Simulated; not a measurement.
# Ni2Sn, PBE with spin-orbit coupling: a self-consistent calculation at fixed positions

Program: an electronic-structure code (development build), plane waves with its own PAW datasets. The cell is a known structure type with other elements put in, then strained and with its atoms displaced. It was generated, and needn't be a real material.

## Input

Lengths are in Å, energies in eV and positions fractional. Keys for the starting density, mixing and convergence are left out.

```yaml
crystal:
  lattice:
    - [0.067297, 4.118732, -0.04098]
    - [4.016726, 0.067297, 0.032266]
    - [2.017645, 2.123963, -3.093348]
  atoms:
    - { symbol: Ni, position: [0.730175, 0.287897, 0.517036], spin: 2, spin_axis: [0.47358, 0.49854, -0.72607] }
    - { symbol: Ni, position: [0.196043, 0.752693, 0.512433], spin: 2, spin_axis: [0.47358, 0.49854, -0.72607] }
    - { symbol: Sn, position: [0.971343, 0.972901, 0.015404] }
kpoints:
  mp_grid: { grid: [5, 5, 6], shift: [0.0, 0.5, 0.5] }
magnetization:
  noncollinear: true
  spin_orbit: true
scf:
  occupations: { method: methfessel_paxton, width: 0.2465 }
hamiltonian:
  pseudopotentials: { kind: paw_fr }
  xc: pbe
basis:
  ecutwfc: 420
```

## Result

- Free energy: -17705.8291 eV per cell, -5901.9430 eV per atom (its zero depends on the PAW datasets)
- Energy extrapolated to zero smearing: -17705.8292 eV per cell
- Valence electrons: 50
- k-points at the start of the run: 150
- Spin: spinor wavefunctions, with every site's spin moment under 0.01 μB

Electrons near each atom are the smooth valence density's integral over a sphere (radii in Å: Ni 1.38, Sn 1.40). The spheres may overlap, only waves up to 11 Å⁻¹ are summed, and the values aren't ionic charges.

| Atom | Electrons |
|---|---|
| Ni 1 | 17.61 |
| Ni 2 | 17.59 |
| Sn 3 | 12.62 |

Long-wave Fourier components of the smooth valence density, as its integral over the cell times exp(-iG·r), in electrons:

| h k l | d, Å | Re | Im |
|---|---|---|---|
| 1 0 1 | 3.458 | 5.55 | 0.26 |
| 1 0 0 | 3.394 | 11.8 | 2.31 |
| 0 1 0 | 3.392 | 5.64 | 1.94 |
| 0 1 1 | 3.341 | 12.3 | -0.12 |
| 0 0 1 | 3.088 | -19.1 | 1.73 |
| 1 1 1 | 2.923 | -18.4 | 1.73 |
| 1 -1 0 | 2.827 | -16.9 | -9.24 |
| 1 1 2 | 2.126 | 26.8 | -0.85 |
| 1 1 0 | 2.120 | 26.6 | 4.15 |
| 1 -1 1 | 2.112 | 26.7 | 5.29 |
| 1 -1 -1 | 2.059 | 24.7 | 9.97 |
| 2 0 1 | 2.058 | 24.7 | 9.00 |
| 0 2 1 | 2.007 | 24.3 | -5.72 |
| 1 0 2 | 1.857 | 7.28 | 0.06 |

This state isn't known to be the ground state.
